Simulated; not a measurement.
# CsNiCl3, HSE06: a self-consistent calculation at fixed positions

Program: an electronic-structure code (development build), plane waves with its own PAW datasets. The cell is a known structure type with other elements put in, at an estimated volume. It was generated, and needn't be a real material.

## Input

Lengths are in Å, energies in eV and positions fractional. Keys for the starting density, mixing and convergence are left out.

```yaml
crystal:
  lattice:
    - [5.040602, 0.0, 0.0]
    - [0.0, 5.040602, 0.0]
    - [0.0, 0.0, 5.040602]
  atoms:
    - { symbol: Cs, position: [0.0, 0.0, 0.0], spin: 0.0 }
    - { symbol: Ni, position: [0.5, 0.5, 0.5], spin: 2.0 }
    - { symbol: Cl, position: [0.0, 0.5, 0.5], spin: 0.0 }
    - { symbol: Cl, position: [0.5, 0.0, 0.5], spin: 0.0 }
    - { symbol: Cl, position: [0.5, 0.5, 0.0], spin: 0.0 }
kpoints:
  mp_grid: { grid: [4, 4, 4], shift: [0, 0, 0] }
magnetization:
  spin_polarized: true
scf:
  occupations: { method: fermi_dirac }
hamiltonian:
  pseudopotentials: { kind: paw }
  xc: hse06
basis:
  ecutwfc: 420
```

## Result

- Free energy: -14761.1710 eV per cell, -2952.2342 eV per atom (its zero depends on the PAW datasets)
- Energy extrapolated to zero smearing: -14761.1710 eV per cell
- Valence electrons: 48
- k-points at the start of the run: 10
- Spin: collinear
- Total spin moment of the cell: about 2.0 μB

Electrons near each atom are the smooth valence density's integral over a sphere (radii in Å: Cs 1.40, Ni 1.38, Cl 1.28). The spheres may overlap, only waves up to 11 Å⁻¹ are summed, and the values aren't ionic charges. The spin moments are the program's own, from other spheres that don't overlap.

| Atom | Electrons | Spin moment, μB |
|---|---|---|
| Cs 1 | 6.69 | 0.00 |
| Ni 2 | 16.82 | 1.78 |
| Cl 3 | 6.25 | 0.06 |
| Cl 4 | 6.25 | 0.06 |
| Cl 5 | 6.25 | 0.06 |

Long-wave Fourier components of the smooth valence density, as the integral over the cell of the density times exp(-iG·r), in electrons:

| h k l | d, Å | Re | Im |
|---|---|---|---|
| 0 0 1 | 5.041 | -15.5 | 0.00 |
| 0 1 0 | 5.041 | -15.5 | 0.00 |
| 1 0 0 | 5.041 | -15.5 | 0.00 |
| 0 1 1 | 3.564 | 13.9 | 0.00 |
| 0 1 -1 | 3.564 | 13.9 | 0.00 |
| 1 0 1 | 3.564 | 13.9 | 0.00 |
| 1 0 -1 | 3.564 | 13.9 | 0.00 |
| 1 1 0 | 3.564 | 13.9 | 0.00 |
| 1 -1 0 | 3.564 | 13.9 | 0.00 |
| 1 1 1 | 2.910 | -0.25 | 0.00 |
| 1 1 -1 | 2.910 | -0.25 | 0.00 |
| 1 -1 1 | 2.910 | -0.25 | 0.00 |
| 1 -1 -1 | 2.910 | -0.25 | 0.00 |
| 0 0 2 | 2.520 | 21.9 | 0.00 |

This state isn't known to be the ground state.
